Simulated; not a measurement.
# Lu2B2H8, a composed functional: a self-consistent calculation at fixed positions

Program: an electronic-structure code (development build), plane waves with its own PAW datasets. The cell is a known structure type with other elements put in, then strained and with its atoms displaced. It was generated, and needn't be a real material.

## Input

Lengths are in Å, energies in eV and positions fractional. Keys for the starting density, mixing and convergence are left out.

```yaml
crystal:
  lattice:
    - [2.258974, 3.966745, -0.018407]
    - [-2.279625, 3.978668, -0.005734]
    - [-0.020628, -0.022689, 7.521957]
  atoms:
    - { symbol: Lu, position: [0.327206, 0.340448, 0.993559] }
    - { symbol: Lu, position: [0.658225, 0.674477, 0.500611] }
    - { symbol: B, position: [0.326959, 0.337953, 0.569488] }
    - { symbol: B, position: [0.66615, 0.660058, 0.07434] }
    - { symbol: H, position: [0.3462, 0.331513, 0.411877] }
    - { symbol: H, position: [0.661736, 0.671705, 0.914427] }
    - { symbol: H, position: [0.20404, 0.193007, 0.62829] }
    - { symbol: H, position: [0.798524, 0.401382, 0.129506] }
    - { symbol: H, position: [0.599731, 0.197991, 0.62757] }
    - { symbol: H, position: [0.79146, 0.795435, 0.123242] }
    - { symbol: H, position: [0.196455, 0.596766, 0.625846] }
    - { symbol: H, position: [0.406215, 0.792886, 0.126622] }
kpoints:
  mp_grid: { grid: [5, 5, 3], shift: [0.5, 0.5, 0.0] }
magnetization:
  spin_polarized: false
scf:
  occupations: { method: fermi_dirac }
  lower_state_search: "off"
hamiltonian:
  pseudopotentials: { kind: paw }
  xc: { exchange: r2scan, correlation: pbe }
basis:
  ecutwfc: 500
```

## Result

- Free energy: -29921.0233 eV per cell, -2493.4186 eV per atom (its zero depends on the PAW datasets)
- Energy extrapolated to zero smearing: -29920.9585 eV per cell
- Valence electrons: 64
- k-points at the start of the run: 38
- Spin: not polarised

Electrons near each atom are the smooth valence density's integral over a sphere (radii in Å: Lu 1.40, B 1.15, H 0.66). The spheres may overlap, only waves up to 11 Å⁻¹ are summed, and the values aren't ionic charges.

| Atom | Electrons |
|---|---|
| Lu 1 | 22.65 |
| Lu 2 | 22.67 |
| B 3 | 4.02 |
| B 4 | 4.14 |
| H 5 | 0.78 |
| H 6 | 0.77 |
| H 7 | 0.81 |
| H 8 | 0.86 |
| H 9 | 0.82 |
| H 10 | 0.87 |
| H 11 | 0.86 |
| H 12 | 0.86 |

Long-wave Fourier components of the smooth valence density, as its integral over the cell times exp(-iG·r), in electrons:

| h k l | d, Å | Re | Im |
|---|---|---|---|
| 0 0 1 | 7.522 | -0.04 | 0.96 |
| 1 1 0 | 3.973 | -22.3 | -0.08 |
| 0 1 0 | 3.950 | -22.5 | 0.98 |
| 1 0 0 | 3.932 | -22.7 | -0.86 |
| 0 0 2 | 3.761 | 41.2 | -4.69 |
| 1 1 -1 | 3.522 | 2.83 | 27.3 |
| 1 1 1 | 3.504 | -2.64 | 26.3 |
| 0 1 1 | 3.500 | 1.07 | -27.1 |
| 1 0 -1 | 3.496 | -1.33 | -26.3 |
| 0 1 -1 | 3.494 | -4.16 | -26.4 |
| 1 0 1 | 3.474 | 4.14 | -26.7 |
| 1 1 -2 | 2.740 | -15.8 | -0.35 |
| 1 0 -2 | 2.728 | -18.8 | -1.10 |
| 0 1 2 | 2.726 | -16.0 | 1.19 |

This state isn't known to be the ground state.
